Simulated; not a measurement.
# SmBPd3Zr2Si2Te2, r2SCAN +U: a self-consistent calculation at fixed positions

Program: an electronic-structure code (development build), plane waves with its own PAW datasets. The cell is a stack of two films. It was generated, and needn't be a real material.

## Input

Lengths are in Å, energies in eV and positions fractional. Keys for the starting density, mixing and convergence are left out.

```yaml
crystal:
  lattice:
    - [3.864217, 0.028486, 0.10558]
    - [-0.028486, -3.820394, -0.0063]
    - [0.379975, 0.022674, 13.807205]
  symmetry: { detect: false, time_reversal: true }
  atoms:
    - { symbol: Sm, position: [0.090242, 0.498072, 0.10047] }
    - { symbol: B, position: [0.555389, 0.937471, 0.247074] }
    - { symbol: Pd, position: [0.582037, 0.989229, 0.069303] }
    - { symbol: Pd, position: [0.597004, 0.490615, 0.253412] }
    - { symbol: Pd, position: [0.094288, 0.955634, 0.258145] }
    - { symbol: Zr, position: [0.03132, 0.514563, 0.545994] }
    - { symbol: Zr, position: [0.565702, 0.058065, 0.89929] }
    - { symbol: Si, position: [0.61553, 0.488385, 0.412676] }
    - { symbol: Si, position: [0.046193, 0.066794, 0.434677] }
    - { symbol: Te, position: [0.015911, 0.563973, 0.803628] }
    - { symbol: Te, position: [0.524757, 0.079392, 0.645087] }
kpoints:
  mp_grid: { grid: [5, 5, 2], shift: [0.5, 0.5, 0.5] }
magnetization:
  spin_polarized: false
scf:
  occupations: { method: cold, width: 0.1206 }
hamiltonian:
  pseudopotentials: { kind: paw }
  xc: r2scan
  hubbard: { projectors: atomic, sites: [{ species: Sm, l: f, u_eff: 2.42 }] }
basis:
  ecutwfc: 500
```

## Result

- Free energy: -53024.1478 eV per cell, -4820.3771 eV per atom (its zero depends on the PAW datasets)
- Energy extrapolated to zero smearing: -53024.1596 eV per cell
- Valence electrons: 137
- k-points at the start of the run: 25
- Spin: not polarised

Electrons near each atom are the smooth valence density's integral over a sphere (radii in Å: Sm 1.40, B 1.15, Pd 1.40, Zr 1.40, Si 1.40, Te 1.40). The spheres may overlap, only waves up to 11 Å⁻¹ are summed, and the values aren't ionic charges.

| Atom | Electrons |
|---|---|
| Sm 1 | 14.03 |
| B 2 | 4.19 |
| Pd 3 | 17.73 |
| Pd 4 | 18.25 |
| Pd 5 | 18.04 |
| Zr 6 | 10.36 |
| Zr 7 | 10.06 |
| Si 8 | 3.73 |
| Si 9 | 3.77 |
| Te 10 | 14.24 |
| Te 11 | 14.23 |

Eigenvalues of the Hubbard occupation matrices (for one spin):

- Sm 1 4f: 0.01 0.01 0.01 0.01 0.85 0.97 0.98

Long-wave Fourier components of the smooth valence density, as its integral over the cell times exp(-iG·r), in electrons:

| h k l | d, Å | Re | Im |
|---|---|---|---|
| 0 0 1 | 13.792 | 14.3 | -21.0 |
| 0 0 2 | 6.896 | -19.9 | -19.2 |
| 0 0 3 | 4.597 | -4.88 | 14.2 |
| 1 0 0 | 3.860 | -3.40 | 4.74 |
| 0 1 0 | 3.820 | 3.04 | 0.61 |
| 1 0 1 | 3.771 | -7.41 | 4.70 |
| 0 1 -1 | 3.684 | 1.61 | 3.67 |
| 0 1 1 | 3.679 | 11.6 | 3.03 |
| 1 0 -1 | 3.665 | -5.20 | 2.41 |
| 1 0 2 | 3.449 | -6.02 | 10.5 |
| 0 0 4 | 3.448 | 6.39 | -26.8 |
| 0 1 -2 | 3.345 | 9.95 | -0.05 |
| 0 1 2 | 3.338 | 1.95 | -10.8 |
| 1 0 -2 | 3.292 | -3.19 | -6.30 |

This state isn't known to be the ground state.
